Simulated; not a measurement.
# Se10, PBE: a self-consistent calculation at fixed positions

Program: an electronic-structure code (development build), plane waves with its own PAW datasets. The cell is a known structure type with other elements put in, then strained and with its atoms displaced. It was generated, and needn't be a real material.

## Input

Lengths are in Å, energies in eV and positions fractional. Keys for the starting density, mixing and convergence are left out.

```yaml
crystal:
  lattice:
    - [0.042281, 6.99041, 0.000507]
    - [6.00383, -3.458488, -0.03201]
    - [3.976778, 0.02355, -6.530245]
  atoms:
    - { symbol: Se, position: [0.470008, 0.140476, 0.864895] }
    - { symbol: Se, position: [0.655774, 0.082519, 0.350346] }
    - { symbol: Se, position: [0.142179, 0.416082, 0.884475] }
    - { symbol: Se, position: [0.275188, 0.438044, 0.357825] }
    - { symbol: Se, position: [0.07489, 0.982057, 0.010966] }
    - { symbol: Se, position: [0.945517, 0.948337, 0.550388] }
    - { symbol: Se, position: [0.215397, 0.652922, 0.517407] }
    - { symbol: Se, position: [0.42025, 0.708207, 0.005995] }
    - { symbol: Se, position: [0.80735, 0.4089, 0.952793] }
    - { symbol: Se, position: [0.564048, 0.294814, 0.511651] }
kpoints:
  mp_grid: { grid: [3, 4, 3], shift: [0.5, 0.5, 0.0] }
magnetization:
  spin_polarized: false
scf:
  occupations: { method: fermi_dirac }
  lower_state_search: "off"
hamiltonian:
  pseudopotentials: { kind: paw }
  xc: pbe
total_charge: -1
basis:
  ecutwfc: 420
```

## Result

- Free energy: -54677.5104 eV per cell, -5467.7510 eV per atom (its zero depends on the PAW datasets)
- Energy extrapolated to zero smearing: -54677.3937 eV per cell
- Valence electrons: 161
- k-points at the start of the run: 18
- Spin: not polarised

Electrons near each atom are the smooth valence density's integral over a sphere (radii in Å: Se 1.40). The spheres may overlap, only waves up to 11 Å⁻¹ are summed, and the values aren't ionic charges.

| Atom | Electrons |
|---|---|
| Se 1 | 15.14 |
| Se 2 | 14.86 |
| Se 3 | 15.11 |
| Se 4 | 15.07 |
| Se 5 | 14.97 |
| Se 6 | 14.80 |
| Se 7 | 14.97 |
| Se 8 | 15.14 |
| Se 9 | 15.02 |
| Se 10 | 14.98 |

Long-wave Fourier components of the smooth valence density, as its integral over the cell times exp(-iG·r), in electrons:

| h k l | d, Å | Re | Im |
|---|---|---|---|
| 0 0 1 | 6.509 | 2.82 | 7.34 |
| 1 0 0 | 5.805 | -6.41 | -19.3 |
| 0 1 1 | 5.756 | 0.18 | -1.72 |
| 1 -1 0 | 5.748 | -17.5 | 8.94 |
| 1 0 1 | 5.159 | 8.33 | 3.04 |
| 0 1 0 | 5.129 | -3.83 | -19.5 |
| 1 -1 -1 | 5.120 | -21.0 | 0.37 |
| 1 0 -1 | 3.807 | 2.39 | -11.5 |
| 0 1 2 | 3.791 | 29.8 | -3.38 |
| 1 -1 1 | 3.791 | 11.2 | -4.93 |
| 1 1 1 | 3.501 | -5.76 | -61.8 |
| 2 -1 0 | 3.495 | 58.2 | -3.91 |
| 1 -2 -1 | 3.464 | 3.50 | -47.5 |
| 1 0 2 | 3.285 | 14.9 | -22.0 |

This state isn't known to be the ground state.
